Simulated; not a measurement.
# Bi4Ba8Sb8, r2SCAN: a self-consistent calculation at fixed positions

Program: an electronic-structure code (development build), plane waves with its own PAW datasets. The cell is disordered. It was generated, and needn't be a real material.

## Input

Lengths are in Å, energies in eV and positions fractional. Keys for the starting density, mixing and convergence are left out.

```yaml
crystal:
  lattice:
    - [8.852137, 0.533504, -0.273986]
    - [-0.733492, 9.373892, -0.220351]
    - [-2.509105, 0.895819, 9.259494]
  atoms:
    - { symbol: Bi, position: [0.384727, 0.149641, 0.656983] }
    - { symbol: Bi, position: [0.905367, 0.325621, 0.632988] }
    - { symbol: Bi, position: [0.353786, 0.975573, 0.263032] }
    - { symbol: Bi, position: [0.143508, 0.178422, 0.357207] }
    - { symbol: Ba, position: [0.495279, 0.196482, 0.023406] }
    - { symbol: Ba, position: [0.100353, 0.012568, 0.811151] }
    - { symbol: Ba, position: [0.523396, 0.340274, 0.397433] }
    - { symbol: Ba, position: [0.723059, 0.871196, 0.915378] }
    - { symbol: Ba, position: [0.848382, 0.428682, 0.211246] }
    - { symbol: Ba, position: [0.635956, 0.491978, 0.778542] }
    - { symbol: Ba, position: [0.1355, 0.6948, 0.102892] }
    - { symbol: Ba, position: [0.204199, 0.517358, 0.531729] }
    - { symbol: Sb, position: [0.350332, 0.734804, 0.806142] }
    - { symbol: Sb, position: [0.607267, 0.984267, 0.54688] }
    - { symbol: Sb, position: [0.501029, 0.704543, 0.435857] }
    - { symbol: Sb, position: [0.228001, 0.887398, 0.516316] }
    - { symbol: Sb, position: [0.473776, 0.550719, 0.077031] }
    - { symbol: Sb, position: [0.897683, 0.983595, 0.454275] }
    - { symbol: Sb, position: [0.871984, 0.20833, 0.955934] }
    - { symbol: Sb, position: [0.987761, 0.623378, 0.746533] }
kpoints:
  mp_grid: { grid: [2, 2, 2], shift: [0.5, 0.5, 0.0] }
magnetization:
  spin_polarized: false
scf:
  occupations: { method: fermi_dirac }
  lower_state_search: "off"
hamiltonian:
  pseudopotentials: { kind: paw }
  xc: r2scan
basis:
  ecutwfc: 500
```

## Result

- Free energy: -149359.4854 eV per cell, -7467.9743 eV per atom (its zero depends on the PAW datasets)
- Energy extrapolated to zero smearing: -149359.2310 eV per cell
- Valence electrons: 260
- k-points at the start of the run: 4
- Spin: not polarised

Electrons near each atom are the smooth valence density's integral over a sphere (radii in Å: Bi 1.40, Ba 1.40, Sb 1.40). The spheres may overlap, only waves up to 11 Å⁻¹ are summed, and the values aren't ionic charges.

| Atom | Electrons |
|---|---|
| Bi 1 | 12.99 |
| Bi 2 | 12.88 |
| Bi 3 | 12.95 |
| Bi 4 | 12.91 |
| Ba 5 | 7.40 |
| Ba 6 | 7.41 |
| Ba 7 | 7.42 |
| Ba 8 | 7.37 |
| Ba 9 | 7.40 |
| Ba 10 | 7.41 |
| Ba 11 | 7.39 |
| Ba 12 | 7.42 |
| Sb 13 | 13.14 |
| Sb 14 | 13.11 |
| Sb 15 | 13.10 |
| Sb 16 | 13.13 |
| Sb 17 | 13.17 |
| Sb 18 | 13.03 |
| Sb 19 | 13.13 |
| Sb 20 | 13.08 |

Long-wave Fourier components of the smooth valence density, as its integral over the cell times exp(-iG·r), in electrons:

| h k l | d, Å | Re | Im |
|---|---|---|---|
| 0 1 0 | 9.366 | 19.8 | 1.05 |
| 0 0 1 | 9.202 | -35.7 | 20.5 |
| 1 0 0 | 8.507 | -12.9 | -18.9 |
| 1 0 -1 | 7.375 | 10.7 | 2.78 |
| 0 1 1 | 6.878 | -37.2 | -5.28 |
| 1 1 0 | 6.325 | 23.3 | -31.5 |
| 0 1 -1 | 6.289 | -21.3 | 5.27 |
| 1 -1 0 | 6.269 | -21.8 | 4.11 |
| 1 -1 -1 | 5.983 | -1.04 | 17.2 |
| 1 1 -1 | 5.623 | 29.8 | 12.6 |
| 1 0 1 | 5.516 | -9.90 | 29.0 |
| 1 1 1 | 4.881 | 8.50 | 3.64 |
| 0 2 0 | 4.683 | 5.95 | -17.2 |
| 1 -1 1 | 4.634 | 1.71 | -21.9 |

This state isn't known to be the ground state.
